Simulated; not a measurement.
# DyTaBa2O6, r2SCAN: a self-consistent calculation at fixed positions

Program: an electronic-structure code (development build), plane waves with its own PAW datasets. The cell is a known structure type with other elements put in, then strained and with its atoms displaced. It was generated, and needn't be a real material.

## Input

Lengths are in Å, energies in eV and positions fractional. Keys for the starting density, mixing and convergence are left out.

```yaml
crystal:
  lattice:
    - [-0.082665, 4.11514, 4.150727]
    - [4.111803, -0.17151, 4.239572]
    - [4.134287, 4.226469, -0.193994]
  atoms:
    - { symbol: Dy, position: [0.003224, 0.002445, 0.999577] }
    - { symbol: Ta, position: [0.489311, 0.510915, 0.500129] }
    - { symbol: Ba, position: [0.244406, 0.255094, 0.245976] }
    - { symbol: Ba, position: [0.744199, 0.758287, 0.752598] }
    - { symbol: O, position: [0.750265, 0.25631, 0.255283] }
    - { symbol: O, position: [0.257407, 0.739897, 0.261158] }
    - { symbol: O, position: [0.25868, 0.739069, 0.736512] }
    - { symbol: O, position: [0.730142, 0.266485, 0.734477] }
    - { symbol: O, position: [0.257802, 0.263302, 0.743403] }
    - { symbol: O, position: [0.734289, 0.743648, 0.261649] }
kpoints:
  mp_grid: { grid: [4, 4, 4], shift: [0.0, 0.5, 0.5] }
magnetization:
  spin_polarized: false
scf:
  occupations: { method: fermi_dirac }
  lower_state_search: standard
hamiltonian:
  pseudopotentials: { kind: paw }
  xc: r2scan
basis:
  ecutwfc: 500
```

## Result

- Free energy: -35916.1113 eV per cell, -3591.6111 eV per atom (its zero depends on the PAW datasets)
- Energy extrapolated to zero smearing: -35915.9845 eV per cell
- Valence electrons: 89
- k-points at the start of the run: 32
- Spin: not polarised

Electrons near each atom are the smooth valence density's integral over a sphere (radii in Å: Dy 1.40, Ta 1.40, Ba 1.40, O 0.95). The spheres may overlap, only waves up to 11 Å⁻¹ are summed, and the values aren't ionic charges.

| Atom | Electrons |
|---|---|
| Dy 1 | 18.15 |
| Ta 2 | 11.66 |
| Ba 3 | 7.35 |
| Ba 4 | 7.34 |
| O 5 | 5.75 |
| O 6 | 5.76 |
| O 7 | 5.79 |
| O 8 | 5.73 |
| O 9 | 5.74 |
| O 10 | 5.73 |

Long-wave Fourier components of the smooth valence density, as its integral over the cell times exp(-iG·r), in electrons:

| h k l | d, Å | Re | Im |
|---|---|---|---|
| 0 0 1 | 5.013 | 4.79 | 0.02 |
| 0 1 0 | 4.978 | 4.68 | 0.37 |
| 1 0 0 | 4.847 | 4.70 | -0.95 |
| 1 1 1 | 4.721 | 3.60 | -0.54 |
| 1 1 0 | 4.284 | 23.7 | -0.47 |
| 1 0 1 | 4.249 | 23.8 | -0.64 |
| 0 1 1 | 4.163 | 23.6 | -1.28 |
| 0 1 -1 | 3.122 | 17.7 | -0.76 |
| 1 0 -1 | 3.025 | 16.9 | 0.73 |
| 1 -1 0 | 2.997 | 16.7 | 1.62 |
| 1 1 2 | 2.951 | 16.5 | -1.41 |
| 1 2 1 | 2.948 | 16.4 | -1.16 |
| 2 1 1 | 2.921 | 16.3 | -0.93 |
| 1 1 -1 | 2.638 | 6.55 | -0.40 |

This state isn't known to be the ground state.
